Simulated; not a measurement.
# Sm2S4Rb2, PBE +U: a self-consistent calculation at fixed positions

Program: an electronic-structure code (development build), plane waves with its own PAW datasets. The cell is strained, with displaced atoms. It was generated, and needn't be a real material.

## Input

Lengths are in Å, energies in eV and positions fractional. Keys for the starting density, mixing and convergence are left out.

```yaml
crystal:
  lattice:
    - [6.185755, 3.373988, -0.222196]
    - [-2.147395, 3.522038, 0.142156]
    - [-0.292621, -2.214799, 7.504649]
  atoms:
    - { symbol: Sm, position: [0.24982, 0.774414, 0.498293] }
    - { symbol: Sm, position: [0.756392, 0.285177, 0.49381] }
    - { symbol: S, position: [0.101994, 0.348798, 0.685809] }
    - { symbol: S, position: [0.606832, 0.839965, 0.686321] }
    - { symbol: S, position: [0.381344, 0.179875, 0.303464] }
    - { symbol: S, position: [0.871139, 0.658643, 0.309351] }
    - { symbol: Rb, position: [0.997353, 0.989369, 0.005104] }
    - { symbol: Rb, position: [0.508773, 0.503524, 0.992073] }
kpoints:
  mp_grid: { grid: [3, 5, 3], shift: [0.5, 0.0, 0.5] }
magnetization:
  spin_polarized: true
scf:
  occupations: { method: fermi_dirac }
hamiltonian:
  pseudopotentials: { kind: paw }
  xc: pbe
  hubbard:
    projectors: all-electron-ortho-atomic
    sites: [{ species: Sm, l: f, u: 3.65, j: 0.64 }]
basis:
  ecutwfc: 420
```

## Result

- Free energy: -26644.1743 eV per cell, -3330.5218 eV per atom (its zero depends on the PAW datasets)
- Energy extrapolated to zero smearing: -26644.1719 eV per cell
- Valence electrons: 74
- k-points at the start of the run: 23
- Spin: collinear
- Total spin moment of the cell: about 10.0 μB

Electrons near each atom are the smooth valence density's integral over a sphere (radii in Å: Sm 1.40, S 1.32, Rb 1.40). The spheres may overlap, only waves up to 11 Å⁻¹ are summed, and the values aren't ionic charges. The spin moments are the program's own, from other spheres that don't overlap.

| Atom | Electrons | Spin moment, μB |
|---|---|---|
| Sm 1 | 13.65 | 5.03 |
| Sm 2 | 13.73 | 4.98 |
| S 3 | 5.43 | -0.06 |
| S 4 | 5.41 | -0.06 |
| S 5 | 5.40 | -0.07 |
| S 6 | 5.47 | -0.05 |
| Rb 7 | 7.49 | 0.00 |
| Rb 8 | 7.49 | 0.00 |

Long-wave Fourier components of the smooth valence density, as its integral over the cell times exp(-iG·r), in electrons:

| h k l | d, Å | Re | Im |
|---|---|---|---|
| 0 0 1 | 7.515 | -20.8 | -0.74 |
| 1 0 0 | 6.881 | 0.41 | 0.90 |
| 1 0 -1 | 5.713 | -1.00 | 0.51 |
| 1 0 1 | 4.612 | -0.22 | 0.01 |
| 0 1 0 | 4.037 | -1.40 | 0.49 |
| 0 1 -1 | 3.901 | 1.70 | 0.42 |
| 0 0 2 | 3.757 | 20.4 | 0.70 |
| 1 0 -2 | 3.638 | 1.46 | 1.10 |
| 1 -1 0 | 3.627 | -7.23 | -3.57 |
| 2 0 0 | 3.441 | -7.70 | 0.62 |
| 1 1 -1 | 3.428 | -8.01 | 4.42 |
| 2 0 -1 | 3.414 | 16.1 | -2.97 |
| 1 -1 1 | 3.361 | 15.7 | 1.74 |
| 1 1 0 | 3.353 | 15.8 | -4.14 |

This state isn't known to be the ground state. An open f shell has many self-consistent states, and a run often ends in a higher one.
